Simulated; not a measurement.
# Cu2Si2Ho2, PBE: a self-consistent calculation at fixed positions

Program: an electronic-structure code (development build), plane waves with its own PAW datasets. The cell is disordered. It was generated, and needn't be a real material.

## Input

Lengths are in Å, energies in eV and positions fractional. Keys for the starting density, mixing and convergence are left out.

```yaml
crystal:
  lattice:
    - [5.428559, -0.756946, 0.5762]
    - [-0.722051, 4.556963, 1.019199]
    - [-0.071267, 0.170604, 4.746126]
  atoms:
    - { symbol: Cu, position: [0.483531, 0.832643, 0.333959] }
    - { symbol: Cu, position: [0.893707, 0.251237, 0.207564] }
    - { symbol: Si, position: [0.717356, 0.07365, 0.766705] }
    - { symbol: Si, position: [0.616475, 0.543978, 0.042502] }
    - { symbol: Ho, position: [0.951766, 0.685199, 0.536764] }
    - { symbol: Ho, position: [0.27081, 0.221081, 0.776089] }
kpoints:
  mp_grid: { grid: [4, 4, 4], shift: [0.5, 0.5, 0.0] }
magnetization:
  spin_polarized: false
scf:
  occupations: { method: fermi_dirac }
  lower_state_search: "off"
hamiltonian:
  pseudopotentials: { kind: paw }
  xc: pbe
basis:
  ecutwfc: 420
```

## Result

- Free energy: -37156.1108 eV per cell, -6192.6851 eV per atom (its zero depends on the PAW datasets)
- Energy extrapolated to zero smearing: -37155.4645 eV per cell
- Valence electrons: 88
- k-points at the start of the run: 32
- Spin: not polarised

Electrons near each atom are the smooth valence density's integral over a sphere (radii in Å: Cu 1.40, Si 1.40, Ho 1.40). The spheres may overlap, only waves up to 11 Å⁻¹ are summed, and the values aren't ionic charges.

| Atom | Electrons |
|---|---|
| Cu 1 | 18.57 |
| Cu 2 | 18.68 |
| Si 3 | 3.50 |
| Si 4 | 3.46 |
| Ho 5 | 19.14 |
| Ho 6 | 19.07 |

Long-wave Fourier components of the smooth valence density, as its integral over the cell times exp(-iG·r), in electrons:

| h k l | d, Å | Re | Im |
|---|---|---|---|
| 1 0 0 | 5.252 | 8.43 | 1.08 |
| 0 0 1 | 4.536 | -15.2 | -8.36 |
| 0 1 0 | 4.372 | 4.28 | -3.72 |
| 1 -1 0 | 3.981 | -5.44 | 5.68 |
| 1 0 1 | 3.744 | 15.8 | 0.68 |
| 0 1 1 | 3.723 | 10.2 | -30.3 |
| 1 -1 -1 | 3.220 | -21.6 | -19.0 |
| 1 0 -1 | 3.188 | -23.1 | -5.02 |
| 1 1 0 | 2.961 | -18.4 | -15.0 |
| 1 1 1 | 2.883 | -13.0 | -25.2 |
| 1 -1 1 | 2.806 | 32.5 | 35.5 |
| 0 1 -1 | 2.777 | -6.21 | -19.4 |
| 2 0 0 | 2.626 | 14.3 | 25.5 |
| 2 -1 0 | 2.613 | -7.58 | -29.9 |

This state isn't known to be the ground state.
